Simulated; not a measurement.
# H4PtNa2Pr6In2N2, PBE: a self-consistent calculation at fixed positions

Program: an electronic-structure code (development build), plane waves with its own PAW datasets. The cell is a stack of two films. It was generated, and needn't be a real material.

## Input

Lengths are in Å, energies in eV and positions fractional. Keys for the starting density, mixing and convergence are left out.

```yaml
crystal:
  lattice:
    - [5.1186, -0.044797, -0.07078]
    - [0.190095, 5.123936, -0.086391]
    - [-0.201947, -0.237723, 14.831444]
  atoms:
    - { symbol: H, position: [0.04324, 0.184308, 0.201199] }
    - { symbol: H, position: [0.296368, 0.460658, 0.044504] }
    - { symbol: H, position: [0.635138, 0.710256, 0.201426] }
    - { symbol: H, position: [0.837968, 0.957357, 0.093248] }
    - { symbol: Pt, position: [0.823683, 0.939475, 0.19908] }
    - { symbol: Na, position: [0.854445, 0.432815, 0.066727] }
    - { symbol: Na, position: [0.340315, 0.944836, 0.080854] }
    - { symbol: Pr, position: [0.556279, 0.754293, 0.544508] }
    - { symbol: Pr, position: [0.573755, 0.83203, 0.912793] }
    - { symbol: Pr, position: [0.586322, 0.283583, 0.368303] }
    - { symbol: Pr, position: [0.557163, 0.293775, 0.710457] }
    - { symbol: Pr, position: [0.091088, 0.288134, 0.547176] }
    - { symbol: Pr, position: [0.046359, 0.301653, 0.887757] }
    - { symbol: In, position: [0.065557, 0.784437, 0.376596] }
    - { symbol: In, position: [0.061488, 0.789157, 0.739454] }
    - { symbol: "N", position: [0.558898, 0.270155, 0.554518] }
    - { symbol: "N", position: [0.530832, 0.335839, 0.904041] }
kpoints:
  mp_grid: { grid: [4, 4, 2], shift: [0.5, 0.0, 0.5] }
magnetization:
  spin_polarized: false
scf:
  occupations: { method: fermi_dirac }
  lower_state_search: "off"
hamiltonian:
  pseudopotentials: { kind: paw }
  xc: pbe
basis:
  ecutwfc: 420
```

## Result

- Free energy: -69132.5001 eV per cell, -4066.6177 eV per atom (its zero depends on the PAW datasets)
- Energy extrapolated to zero smearing: -69131.1426 eV per cell
- Valence electrons: 154
- k-points at the start of the run: 16
- Spin: not polarised

Electrons near each atom are the smooth valence density's integral over a sphere (radii in Å: H 0.66, Pt 1.40, Na 1.40, Pr 1.40, In 1.40, N 1.02). The spheres may overlap, only waves up to 11 Å⁻¹ are summed, and the values aren't ionic charges.

| Atom | Electrons |
|---|---|
| H 1 | 0.66 |
| H 2 | 0.58 |
| H 3 | 0.76 |
| H 4 | 0.73 |
| Pt 5 | 17.28 |
| Na 6 | 8.29 |
| Na 7 | 8.29 |
| Pr 8 | 10.44 |
| Pr 9 | 10.43 |
| Pr 10 | 10.32 |
| Pr 11 | 10.46 |
| Pr 12 | 10.46 |
| Pr 13 | 10.45 |
| In 14 | 11.39 |
| In 15 | 11.43 |
| N 16 | 4.77 |
| N 17 | 4.62 |

Long-wave Fourier components of the smooth valence density, as its integral over the cell times exp(-iG·r), in electrons:

| h k l | d, Å | Re | Im |
|---|---|---|---|
| 0 0 1 | 14.821 | -2.07 | 5.50 |
| 0 0 2 | 7.411 | 5.01 | 0.31 |
| 0 1 0 | 5.123 | 11.4 | -1.17 |
| 1 0 0 | 5.115 | 1.74 | 15.3 |
| 0 0 3 | 4.940 | -8.64 | 1.65 |
| 0 1 -1 | 4.892 | -3.21 | 17.9 |
| 1 0 -1 | 4.875 | -9.15 | 14.3 |
| 1 0 1 | 4.797 | 16.5 | -3.25 |
| 0 1 1 | 4.794 | 15.7 | -13.4 |
| 0 1 -2 | 4.280 | -14.3 | -1.33 |
| 1 0 -2 | 4.263 | -19.0 | -8.42 |
| 1 0 2 | 4.159 | -7.43 | -7.53 |
| 0 1 2 | 4.151 | -12.2 | -16.2 |
| 0 0 4 | 3.705 | -10.9 | 0.49 |

This state isn't known to be the ground state.
